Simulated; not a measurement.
# Lu2Ni2F8, a composed functional: a self-consistent calculation at fixed positions

Program: an electronic-structure code (development build), plane waves with its own PAW datasets. The cell is a known structure type with other elements put in, at an estimated volume. It was generated, and needn't be a real material.

## Input

Lengths are in Å, energies in eV and positions fractional. Keys for the starting density, mixing and convergence are left out.

```yaml
crystal:
  lattice:
    - [3.927174, 0.0, 0.0]
    - [1.963587, -6.841937, 0.0]
    - [0.0, 0.0, -5.483936]
  atoms:
    - { symbol: Lu, position: [0.14581, 0.70838, 0.24417] }
    - { symbol: Lu, position: [0.85419, 0.29162, 0.74417] }
    - { symbol: Ni, position: [0.41216, 0.17568, 0.2805] }
    - { symbol: Ni, position: [0.58784, 0.82432, 0.7805] }
    - { symbol: F, position: [0.302, 0.396, 0.4826] }
    - { symbol: F, position: [0.698, 0.604, 0.9826] }
    - { symbol: F, position: [0.3329, 0.3342, 0.0107] }
    - { symbol: F, position: [0.6671, 0.6658, 0.5107] }
    - { symbol: F, position: [0.5243, 0.9514, 0.0939] }
    - { symbol: F, position: [0.4757, 0.0486, 0.5939] }
    - { symbol: F, position: [0.9202, 0.1596, 0.2853] }
    - { symbol: F, position: [0.0798, 0.8404, 0.7853] }
kpoints:
  mp_grid: { grid: [5, 3, 4], shift: [0.5, 0.5, 0.0] }
magnetization:
  spin_polarized: false
scf:
  occupations: { method: fermi_dirac }
  lower_state_search: "off"
hamiltonian:
  pseudopotentials: { kind: paw }
  xc: { exchange: r2scan, correlation: pbesol }
total_charge: -1
basis:
  ecutwfc: 500
```

## Result

- Free energy: -47693.4342 eV per cell, -3974.4528 eV per atom (its zero depends on the PAW datasets)
- Energy extrapolated to zero smearing: -47693.2865 eV per cell
- Valence electrons: 143
- k-points at the start of the run: 24
- Spin: not polarised

Electrons near each atom are the smooth valence density's integral over a sphere (radii in Å: Lu 1.40, Ni 1.38, F 0.96). The spheres may overlap, only waves up to 11 Å⁻¹ are summed, and the values aren't ionic charges.

| Atom | Electrons |
|---|---|
| Lu 1 | 22.64 |
| Lu 2 | 22.64 |
| Ni 3 | 18.90 |
| Ni 4 | 18.90 |
| F 5 | 6.80 |
| F 6 | 6.80 |
| F 7 | 6.80 |
| F 8 | 6.80 |
| F 9 | 6.83 |
| F 10 | 6.83 |
| F 11 | 6.79 |
| F 12 | 6.79 |

Long-wave Fourier components of the smooth valence density, as its integral over the cell times exp(-iG·r), in electrons:

| h k l | d, Å | Re | Im |
|---|---|---|---|
| 0 1 0 | 6.842 | 6.16 | 0.00 |
| 0 1 1 | 4.279 | 1.76 | 8.89 |
| 0 1 -1 | 4.279 | -1.76 | 8.89 |
| 1 0 0 | 3.775 | -13.2 | 0.00 |
| 1 1 0 | 3.775 | -13.2 | 0.00 |
| 0 2 0 | 3.421 | -46.8 | 0.00 |
| 1 0 1 | 3.109 | -37.6 | 2.79 |
| 1 0 -1 | 3.109 | 37.6 | 2.79 |
| 1 1 1 | 3.109 | 37.6 | -2.79 |
| 1 1 -1 | 3.109 | -37.6 | -2.79 |
| 1 -1 0 | 2.976 | -18.3 | 0.00 |
| 1 2 0 | 2.976 | -18.3 | 0.00 |
| 0 2 1 | 2.902 | -42.4 | 9.76 |
| 0 2 -1 | 2.902 | 42.4 | 9.76 |

This state isn't known to be the ground state.
